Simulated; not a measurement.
# W4Zr2, r2SCAN0: a self-consistent calculation at fixed positions

Program: an electronic-structure code (development build), plane waves with its own PAW datasets. The cell matches entry 4031775 of the Crystallography Open Database, at 0.985 times its volume per atom.

## Input

Lengths are in Å, energies in eV and positions fractional. Keys for the starting density, mixing and convergence are left out.

```yaml
crystal:
  lattice:
    - [0.0, 3.795408, 3.795408]
    - [3.795408, 0.0, 3.795408]
    - [3.795408, 3.795408, 0.0]
  atoms:
    - { symbol: W, position: [0.625, 0.625, 0.625] }
    - { symbol: W, position: [0.125, 0.625, 0.625] }
    - { symbol: W, position: [0.625, 0.625, 0.125] }
    - { symbol: W, position: [0.625, 0.125, 0.625] }
    - { symbol: Zr, position: [0.0, 0.0, 0.0] }
    - { symbol: Zr, position: [0.25, 0.25, 0.25] }
kpoints:
  mp_grid: { grid: [3, 3, 3], shift: [0, 0, 0] }
magnetization:
  spin_polarized: false
scf:
  occupations: { method: fermi_dirac }
hamiltonian:
  pseudopotentials: { kind: paw }
  xc: r2scan0
basis:
  ecutwfc: 500
```

## Result

The hybrid ran on the mesh above. Its free energy and density were then corrected to a 4×4×4 mesh, by adding the change that an r2SCAN run showed between the two meshes.

- Free energy: -49962.0986 eV per cell, -8327.0164 eV per atom (its zero depends on the PAW datasets)
- Valence electrons: 80
- k-points at the start of the run: 4
- Spin: not polarised

Electrons near each atom are the smooth valence density's integral over a sphere (radii in Å: W 1.40, Zr 1.40). The spheres may overlap, only waves up to 11 Å⁻¹ are summed, and the values aren't ionic charges.

| Atom | Electrons |
|---|---|
| W 1 | 12.67 |
| W 2 | 12.67 |
| W 3 | 12.67 |
| W 4 | 12.67 |
| Zr 5 | 9.92 |
| Zr 6 | 9.92 |

Long-wave Fourier components of the smooth valence density, as its integral over the cell times exp(-iG·r), in electrons:

| h k l | d, Å | Re | Im |
|---|---|---|---|
| 0 1 0 | 4.383 | -6.09 | 6.09 |
| 1 0 0 | 4.383 | -6.09 | 6.09 |
| 1 1 1 | 4.383 | -6.09 | -6.09 |
| 0 0 1 | 4.383 | -6.09 | 6.09 |
| 1 -1 0 | 2.684 | 10.2 | 0.00 |
| 0 1 -1 | 2.684 | 10.2 | 0.00 |
| 1 0 -1 | 2.684 | 10.2 | 0.00 |
| 1 2 1 | 2.684 | 10.2 | 0.00 |
| 2 1 1 | 2.684 | 10.2 | 0.00 |
| 1 1 2 | 2.684 | 10.2 | 0.00 |
| 0 2 1 | 2.289 | 10.9 | 10.9 |
| 1 2 0 | 2.289 | 10.9 | 10.9 |
| 1 -1 1 | 2.289 | 10.9 | -10.9 |
| 1 -1 -1 | 2.289 | 10.9 | 10.9 |

This state isn't known to be the ground state.
